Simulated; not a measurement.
# Te8Ba2In4, LDA: a self-consistent calculation at fixed positions

Program: an electronic-structure code (development build), plane waves with its own PAW datasets. The cell matches entry 1536658 of the Crystallography Open Database, at 0.973 times its volume per atom.

## Input

Lengths are in Å, energies in eV and positions fractional. Keys for the starting density, mixing and convergence are left out.

```yaml
crystal:
  lattice:
    - [3.33965026, 5.75817147, 0.0]
    - [3.33965026, -5.75817147, 0.0]
    - [0.0, 0.0, -11.52922586]
  atoms:
    - { symbol: Te, position: [0.6628, 0.8064, 0.0] }
    - { symbol: Te, position: [0.3372, 0.1936, 0.0] }
    - { symbol: Te, position: [0.8064, 0.6628, 0.5] }
    - { symbol: Te, position: [0.1936, 0.3372, 0.5] }
    - { symbol: Ba, position: [0.5, 0.5, 0.75] }
    - { symbol: Ba, position: [0.5, 0.5, 0.25] }
    - { symbol: Te, position: [0.5, 0.0, 0.6784] }
    - { symbol: Te, position: [0.0, 0.5, 0.8216] }
    - { symbol: Te, position: [0.5, 0.0, 0.3216] }
    - { symbol: Te, position: [0.0, 0.5, 0.1784] }
    - { symbol: In, position: [0.237, 0.7596, 0.0] }
    - { symbol: In, position: [0.763, 0.2404, 0.0] }
    - { symbol: In, position: [0.7596, 0.237, 0.5] }
    - { symbol: In, position: [0.2404, 0.763, 0.5] }
kpoints:
  mp_grid: { grid: [3, 3, 2], shift: [0.5, 0.5, 0.5] }
magnetization:
  spin_polarized: false
scf:
  occupations: { method: fermi_dirac }
  lower_state_search: "off"
hamiltonian:
  pseudopotentials: { kind: paw }
  xc: lda
basis:
  ecutwfc: 420
```

## Result

- Free energy: -88014.5846 eV per cell, -6286.7560 eV per atom (its zero depends on the PAW datasets)
- Energy extrapolated to zero smearing: -88014.5842 eV per cell
- Valence electrons: 200
- k-points at the start of the run: 4
- Spin: not polarised

Electrons near each atom are the smooth valence density's integral over a sphere (radii in Å: Te 1.40, Ba 1.40, In 1.40). The spheres may overlap, only waves up to 11 Å⁻¹ are summed, and the values aren't ionic charges.

| Atom | Electrons |
|---|---|
| Te 1 | 14.28 |
| Te 2 | 14.28 |
| Te 3 | 14.28 |
| Te 4 | 14.28 |
| Ba 5 | 7.40 |
| Ba 6 | 7.40 |
| Te 7 | 14.28 |
| Te 8 | 14.28 |
| Te 9 | 14.28 |
| Te 10 | 14.28 |
| In 11 | 11.73 |
| In 12 | 11.73 |
| In 13 | 11.73 |
| In 14 | 11.73 |

Long-wave Fourier components of the smooth valence density, as its integral over the cell times exp(-iG·r), in electrons:

| h k l | d, Å | Re | Im |
|---|---|---|---|
| 0 1 0 | 5.778 | -15.9 | 0.00 |
| 1 0 0 | 5.778 | -15.9 | 0.00 |
| 0 0 2 | 5.765 | 49.9 | 0.00 |
| 1 -1 0 | 5.758 | -49.5 | 0.00 |
| 0 1 1 | 5.165 | -0.49 | 0.00 |
| 0 1 -1 | 5.165 | -0.49 | 0.00 |
| 1 0 1 | 5.165 | 0.49 | 0.00 |
| 1 0 -1 | 5.165 | 0.49 | 0.00 |
| 0 1 2 | 4.081 | 9.17 | 0.00 |
| 0 1 -2 | 4.081 | 9.17 | 0.00 |
| 1 0 2 | 4.081 | 9.17 | 0.00 |
| 1 0 -2 | 4.081 | 9.17 | 0.00 |
| 1 -1 2 | 4.074 | 10.5 | 0.00 |
| 1 -1 -2 | 4.074 | 10.5 | 0.00 |

This state isn't known to be the ground state.
